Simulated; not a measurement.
# NaF11Zr2Pt, r2SCAN: a self-consistent calculation at fixed positions

Program: an electronic-structure code (development build), plane waves with its own PAW datasets. The cell is a known structure type with other elements put in, at an estimated volume. It was generated, and needn't be a real material.

## Input

Lengths are in Å, energies in eV and positions fractional. Keys for the starting density, mixing and convergence are left out.

```yaml
crystal:
  lattice:
    - [5.735925, -1.973905, 4.938019]
    - [-0.797747, 5.690693, 0.0]
    - [-2.174537, -1.973905, 4.938019]
  atoms:
    - { symbol: Na, position: [0.0, 0.0, 0.0] }
    - { symbol: F, position: [0.3479, 0.7396, 0.2608] }
    - { symbol: F, position: [0.6521, 0.2604, 0.7392] }
    - { symbol: F, position: [0.5, 0.5, 0.5] }
    - { symbol: F, position: [0.6985, 0.2033, 0.2204] }
    - { symbol: F, position: [0.3015, 0.7967, 0.7796] }
    - { symbol: Zr, position: [0.2313, 0.4993, 0.5007] }
    - { symbol: Zr, position: [0.7687, 0.5007, 0.4993] }
    - { symbol: Pt, position: [0.5, 0.0, 0.0] }
    - { symbol: F, position: [0.9998, 0.3344, 0.3351] }
    - { symbol: F, position: [0.0002, 0.6656, 0.6649] }
    - { symbol: F, position: [0.3011, 0.2207, 0.2026] }
    - { symbol: F, position: [0.6989, 0.7793, 0.7974] }
    - { symbol: F, position: [0.1098, 0.2662, 0.7336] }
    - { symbol: F, position: [0.8902, 0.7338, 0.2664] }
kpoints:
  mp_grid: { grid: [3, 4, 4], shift: [0.5, 0.0, 0.0] }
magnetization:
  spin_polarized: false
scf:
  occupations: { method: fermi_dirac }
  lower_state_search: "off"
hamiltonian:
  pseudopotentials: { kind: paw }
  xc: r2scan
basis:
  ecutwfc: 500
```

## Result

- Free energy: -31338.9259 eV per cell, -2089.2617 eV per atom (its zero depends on the PAW datasets)
- Energy extrapolated to zero smearing: -31338.8067 eV per cell
- Valence electrons: 128
- k-points at the start of the run: 26
- Spin: not polarised

Electrons near each atom are the smooth valence density's integral over a sphere (radii in Å: Na 1.40, F 0.96, Zr 1.40, Pt 1.40). The spheres may overlap, only waves up to 11 Å⁻¹ are summed, and the values aren't ionic charges.

| Atom | Electrons |
|---|---|
| Na 1 | 8.34 |
| F 2 | 6.77 |
| F 3 | 6.77 |
| F 4 | 6.80 |
| F 5 | 6.77 |
| F 6 | 6.77 |
| Zr 7 | 10.43 |
| Zr 8 | 10.43 |
| Pt 9 | 16.68 |
| F 10 | 6.80 |
| F 11 | 6.80 |
| F 12 | 6.77 |
| F 13 | 6.77 |
| F 14 | 6.78 |
| F 15 | 6.78 |

Long-wave Fourier components of the smooth valence density, as its integral over the cell times exp(-iG·r), in electrons:

| h k l | d, Å | Re | Im |
|---|---|---|---|
| 1 0 0 | 7.030 | -4.64 | 0.00 |
| 0 1 0 | 5.284 | -4.10 | 0.00 |
| 0 0 1 | 5.283 | -4.12 | 0.00 |
| 1 -1 0 | 4.939 | -13.3 | 0.00 |
| 1 0 1 | 4.938 | -13.3 | 0.00 |
| 1 -1 1 | 4.547 | -6.32 | 0.00 |
| 0 1 -1 | 4.144 | 54.8 | 0.00 |
| 1 1 0 | 3.751 | -7.72 | 0.00 |
| 1 0 -1 | 3.750 | -7.79 | 0.00 |
| 2 -1 1 | 3.558 | 1.38 | 0.00 |
| 2 0 0 | 3.515 | 3.36 | 0.00 |
| 0 1 1 | 3.429 | 34.9 | 0.00 |
| 2 -1 0 | 3.397 | 37.7 | 0.00 |
| 2 0 1 | 3.397 | 37.5 | 0.00 |

This state isn't known to be the ground state.
